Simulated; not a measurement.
# La2Pt2O10P2, a composed functional: a self-consistent calculation at fixed positions

Program: an electronic-structure code (development build), plane waves with its own PAW datasets. The cell is a known structure type with other elements put in, then strained and with its atoms displaced. It was generated, and needn't be a real material.

## Input

Lengths are in Å, energies in eV and positions fractional. Keys for the starting density, mixing and convergence are left out.

```yaml
crystal:
  lattice:
    - [3.858879, 5.519614, -0.021723]
    - [-3.686405, 5.537667, -0.020621]
    - [-1.857349, -0.558538, 4.826439]
  atoms:
    - { symbol: La, position: [0.958176, 0.267028, 0.924836] }
    - { symbol: La, position: [0.058843, 0.692732, 0.120015] }
    - { symbol: Pt, position: [0.704005, 0.162926, 0.330361] }
    - { symbol: Pt, position: [0.285063, 0.847298, 0.670046] }
    - { symbol: O, position: [0.93862, 0.014393, 0.709823] }
    - { symbol: O, position: [0.089229, 0.012847, 0.287043] }
    - { symbol: P, position: [0.379703, 0.318381, 0.642417] }
    - { symbol: P, position: [0.631822, 0.670998, 0.372546] }
    - { symbol: O, position: [0.251436, 0.542744, 0.630262] }
    - { symbol: O, position: [0.765295, 0.453295, 0.412069] }
    - { symbol: O, position: [0.291087, 0.162992, 0.721391] }
    - { symbol: O, position: [0.715238, 0.827721, 0.270758] }
    - { symbol: O, position: [0.473905, 0.256847, 0.416109] }
    - { symbol: O, position: [0.542454, 0.745895, 0.609687] }
    - { symbol: O, position: [0.60523, 0.291627, 0.900822] }
    - { symbol: O, position: [0.401117, 0.734398, 0.083438] }
kpoints:
  mp_grid: { grid: [3, 3, 4], shift: [0.5, 0.0, 0.5] }
magnetization:
  spin_polarized: false
scf:
  occupations: { method: methfessel_paxton, width: 0.1352 }
  lower_state_search: "off"
hamiltonian:
  pseudopotentials: { kind: paw }
  xc: { exchange: r2scan, correlation: pbesol }
basis:
  ecutwfc: 500
```

## Result

- Free energy: -44870.5812 eV per cell, -2804.4113 eV per atom (its zero depends on the PAW datasets)
- Energy extrapolated to zero smearing: -44870.5802 eV per cell
- Valence electrons: 128
- k-points at the start of the run: 18
- Spin: not polarised

Electrons near each atom are the smooth valence density's integral over a sphere (radii in Å: La 1.40, Pt 1.40, O 0.95, P 1.39). The spheres may overlap, only waves up to 11 Å⁻¹ are summed, and the values aren't ionic charges.

| Atom | Electrons |
|---|---|
| La 1 | 8.53 |
| La 2 | 8.19 |
| Pt 3 | 17.93 |
| Pt 4 | 17.77 |
| O 5 | 5.80 |
| O 6 | 5.82 |
| P 7 | 10.77 |
| P 8 | 10.47 |
| O 9 | 6.13 |
| O 10 | 6.20 |
| O 11 | 6.07 |
| O 12 | 6.03 |
| O 13 | 6.30 |
| O 14 | 6.11 |
| O 15 | 5.94 |
| O 16 | 5.89 |

Long-wave Fourier components of the smooth valence density, as its integral over the cell times exp(-iG·r), in electrons:

| h k l | d, Å | Re | Im |
|---|---|---|---|
| 0 1 0 | 6.013 | 13.9 | -1.98 |
| 1 0 0 | 5.848 | -9.82 | -0.92 |
| 1 1 0 | 5.489 | 27.4 | -2.56 |
| 0 0 1 | 4.824 | -19.1 | 0.80 |
| 1 0 -1 | 4.631 | -16.8 | 0.54 |
| 0 1 1 | 4.300 | -7.16 | 0.96 |
| 1 1 -1 | 3.860 | -15.2 | -2.81 |
| 1 -1 0 | 3.522 | -13.6 | -1.35 |
| 1 -1 -1 | 3.504 | -0.72 | 1.45 |
| 1 1 1 | 3.426 | 11.7 | 0.98 |
| 0 1 -1 | 3.387 | -0.62 | 0.41 |
| 1 2 0 | 3.289 | 28.5 | -6.23 |
| 2 1 0 | 3.208 | -5.02 | -2.41 |
| 1 0 1 | 3.198 | 36.4 | -2.18 |

This state isn't known to be the ground state.
